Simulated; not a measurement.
# O4Na8, PBE: a self-consistent calculation at fixed positions

Program: an electronic-structure code (development build), plane waves with its own PAW datasets. The cell is a slab in vacuum. It was generated, and needn't be a real material.

## Input

Lengths are in Å, energies in eV and positions fractional. Keys for the starting density, mixing and convergence are left out.

```yaml
crystal:
  lattice:
    - [3.914028, 0.0, 0.0]
    - [2.012583, -3.409096, 0.0]
    - [0.0, 0.0, 29.77514158]
  atoms:
    - { symbol: O, position: [0.144006, 0.19968, 0.33402895] }
    - { symbol: O, position: [0.482493, 0.523874, 0.45077882] }
    - { symbol: O, position: [0.775466, 0.917721, 0.55543079] }
    - { symbol: O, position: [0.13198, 0.243171, 0.66393596] }
    - { symbol: Na, position: [0.519076, 0.522097, 0.36815626] }
    - { symbol: Na, position: [0.826184, 0.854296, 0.46963916] }
    - { symbol: Na, position: [0.102285, 0.269773, 0.58715331] }
    - { symbol: Na, position: [0.451344, 0.644618, 0.68770815] }
    - { symbol: Na, position: [0.811928, 0.813096, 0.31229185] }
    - { symbol: Na, position: [0.168556, 0.197141, 0.42163938] }
    - { symbol: Na, position: [0.440749, 0.544798, 0.5246695] }
    - { symbol: Na, position: [0.808697, 0.908375, 0.63376343] }
kpoints:
  mp_grid: { grid: [5, 5, 1], shift: [0.5, 0.0, 0.0] }
magnetization:
  spin_polarized: false
scf:
  occupations: { method: fermi_dirac }
hamiltonian:
  pseudopotentials: { kind: paw }
  xc: pbe
basis:
  ecutwfc: 420
```

## Result

- Free energy: -14164.4310 eV per cell, -1180.3692 eV per atom (its zero depends on the PAW datasets)
- Energy extrapolated to zero smearing: -14164.4306 eV per cell
- Valence electrons: 96
- k-points at the start of the run: 13
- Spin: not polarised

Electrons near each atom are the smooth valence density's integral over a sphere (radii in Å: O 0.95, Na 1.40). The spheres may overlap, only waves up to 11 Å⁻¹ are summed, and the values aren't ionic charges.

| Atom | Electrons |
|---|---|
| O 1 | 5.54 |
| O 2 | 5.60 |
| O 3 | 5.56 |
| O 4 | 5.57 |
| Na 5 | 8.42 |
| Na 6 | 8.50 |
| Na 7 | 8.47 |
| Na 8 | 8.42 |
| Na 9 | 8.42 |
| Na 10 | 8.43 |
| Na 11 | 8.50 |
| Na 12 | 8.47 |

Long-wave Fourier components of the smooth valence density, as its integral over the cell times exp(-iG·r), in electrons:

| h k l | d, Å | Re | Im |
|---|---|---|---|
| 0 0 1 | 29.775 | -69.5 | 0.38 |
| 0 0 2 | 14.888 | 15.0 | -0.36 |
| 0 0 3 | 9.925 | 20.1 | -0.35 |
| 0 0 4 | 7.444 | -15.0 | 1.74 |
| 0 0 5 | 5.955 | -7.99 | -3.27 |
| 0 0 6 | 4.963 | 15.1 | 4.15 |
| 0 0 7 | 4.254 | 1.11 | -3.85 |
| 0 0 8 | 3.722 | -19.5 | 2.57 |
| 1 1 0 | 3.418 | -2.45 | -0.52 |
| 0 1 0 | 3.409 | -2.52 | 3.99 |
| 1 1 1 | 3.396 | 1.23 | 0.34 |
| 1 1 -1 | 3.396 | -0.40 | -4.28 |
| 0 1 1 | 3.387 | 1.86 | 0.09 |
| 0 1 -1 | 3.387 | 2.74 | -2.91 |

This state isn't known to be the ground state.
